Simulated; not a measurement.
# Na2Cr2S4, r2SCAN: a self-consistent calculation at fixed positions

Program: an electronic-structure code (development build), plane waves with its own PAW datasets. The cell matches entry 9012108 of the Crystallography Open Database, at 1.046 times its volume per atom.

## Input

Lengths are in Å, energies in eV and positions fractional. Keys for the starting density, mixing and convergence are left out.

```yaml
crystal:
  lattice:
    - [0.0, 2.08439479, 13.10665559]
    - [-1.8051347, -1.04219739, 13.10665559]
    - [1.8051347, -1.04219739, 13.10665559]
  atoms:
    - { symbol: Na, position: [0.25, 0.25, 0.25] }
    - { symbol: Na, position: [0.75, 0.75, 0.75] }
    - { symbol: Cr, position: [0.0, 0.0, 0.0] }
    - { symbol: Cr, position: [0.5, 0.5, 0.5] }
    - { symbol: S, position: [0.13335, 0.13335, 0.13335] }
    - { symbol: S, position: [0.63335, 0.63335, 0.63335] }
    - { symbol: S, position: [0.36665, 0.36665, 0.36665] }
    - { symbol: S, position: [0.86665, 0.86665, 0.86665] }
kpoints:
  mp_grid: { grid: [6, 6, 6], shift: [0.0, 0.0, 0.0] }
magnetization:
  spin_polarized: true
scf:
  occupations: { method: fermi_dirac, width: 0.0119 }
hamiltonian:
  pseudopotentials: { kind: paw }
  xc: r2scan
basis:
  ecutwfc: 500
```

## Result

- Free energy: -13376.0298 eV per cell, -1672.0037 eV per atom (its zero depends on the PAW datasets)
- Energy extrapolated to zero smearing: -13376.0298 eV per cell
- Valence electrons: 70
- k-points at the start of the run: 112 (the crystal's symmetry wasn't imposed)
- Spin: collinear
- Total spin moment of the cell: about 0.0 μB

Electrons near each atom are the smooth valence density's integral over a sphere (radii in Å: Na 1.40, Cr 1.40, S 1.32). The spheres may overlap, only waves up to 11 Å⁻¹ are summed, and the values aren't ionic charges. The spin moments are the program's own, from other spheres that don't overlap.

| Atom | Electrons | Spin moment, μB |
|---|---|---|
| Na 1 | 8.28 | 0.00 |
| Na 2 | 8.28 | 0.00 |
| Cr 3 | 13.20 | -2.85 |
| Cr 4 | 13.20 | 2.85 |
| S 5 | 5.43 | -0.07 |
| S 6 | 5.43 | 0.07 |
| S 7 | 5.43 | 0.07 |
| S 8 | 5.43 | -0.07 |

Long-wave Fourier components of the smooth valence density, as its integral over the cell times exp(-iG·r), in electrons:

| h k l | d, Å | Re | Im |
|---|---|---|---|
| 2 2 2 | 6.553 | 15.1 | 0.00 |
| 4 4 4 | 3.277 | 23.4 | 0.00 |
| 0 1 1 | 3.088 | 4.35 | 0.00 |
| 1 0 1 | 3.088 | 4.35 | 0.00 |
| 1 1 0 | 3.088 | 4.35 | 0.00 |
| 2 1 1 | 2.979 | 21.5 | 0.00 |
| 1 2 1 | 2.979 | 21.5 | 0.00 |
| 1 1 2 | 2.979 | 21.5 | 0.00 |
| 2 3 3 | 2.638 | 37.1 | 0.00 |
| 3 3 2 | 2.638 | 37.1 | 0.00 |
| 3 2 3 | 2.638 | 37.1 | 0.00 |
| 4 3 3 | 2.447 | 0.55 | 0.00 |
| 3 4 3 | 2.447 | 0.55 | 0.00 |
| 3 3 4 | 2.447 | 0.55 | 0.00 |

This state isn't known to be the ground state.
